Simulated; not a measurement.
# Ba2Mg4, PBEsol: a self-consistent calculation at fixed positions

Program: an electronic-structure code (development build), plane waves with its own PAW datasets. The cell is a known structure type with other elements put in, at an estimated volume. It was generated, and needn't be a real material.

## Input

Lengths are in Å, energies in eV and positions fractional. Keys for the starting density, mixing and convergence are left out.

```yaml
crystal:
  lattice:
    - [0.0, 4.522994, 4.522994]
    - [4.522994, 0.0, 4.522994]
    - [4.522994, 4.522994, 0.0]
  atoms:
    - { symbol: Ba, position: [0.0, 0.0, 0.0] }
    - { symbol: Ba, position: [0.25, 0.25, 0.25] }
    - { symbol: Mg, position: [0.625, 0.625, 0.625] }
    - { symbol: Mg, position: [0.125, 0.625, 0.625] }
    - { symbol: Mg, position: [0.625, 0.625, 0.125] }
    - { symbol: Mg, position: [0.625, 0.125, 0.625] }
kpoints:
  mp_grid: { grid: [4, 4, 4], shift: [0.0, 0.0, 0.0] }
magnetization:
  spin_polarized: false
scf:
  occupations: { method: cold, width: 0.0411 }
  lower_state_search: "off"
hamiltonian:
  pseudopotentials: { kind: paw }
  xc: pbesol
basis:
  ecutwfc: 420
```

## Result

- Free energy: -19373.9455 eV per cell, -3228.9909 eV per atom (its zero depends on the PAW datasets)
- Energy extrapolated to zero smearing: -19373.9449 eV per cell
- Valence electrons: 60
- k-points at the start of the run: 8
- Spin: not polarised

Electrons near each atom are the smooth valence density's integral over a sphere (radii in Å: Ba 1.40, Mg 1.40). The spheres may overlap, only waves up to 11 Å⁻¹ are summed, and the values aren't ionic charges.

| Atom | Electrons |
|---|---|
| Ba 1 | 7.39 |
| Ba 2 | 7.39 |
| Mg 3 | 8.87 |
| Mg 4 | 8.87 |
| Mg 5 | 8.87 |
| Mg 6 | 8.87 |

Long-wave Fourier components of the smooth valence density, as the integral over the cell of the density times exp(-iG·r), in electrons:

| h k l | d, Å | Re | Im |
|---|---|---|---|
| 1 1 1 | 5.223 | -5.57 | -5.57 |
| 0 0 1 | 5.223 | -5.57 | 5.57 |
| 0 1 0 | 5.223 | -5.57 | 5.57 |
| 1 0 0 | 5.223 | -5.57 | 5.57 |
| 1 2 1 | 3.198 | 7.53 | 0.00 |
| 2 1 1 | 3.198 | 7.53 | 0.00 |
| 0 1 -1 | 3.198 | 7.53 | 0.00 |
| 1 0 -1 | 3.198 | 7.53 | 0.00 |
| 1 1 2 | 3.198 | 7.53 | 0.00 |
| 1 -1 0 | 3.198 | 7.53 | 0.00 |
| 0 2 1 | 2.728 | 12.4 | 12.4 |
| 1 2 2 | 2.728 | 12.4 | -12.4 |
| 2 0 1 | 2.728 | 12.4 | 12.4 |
| 2 1 2 | 2.728 | 12.4 | -12.4 |

This state isn't known to be the ground state.
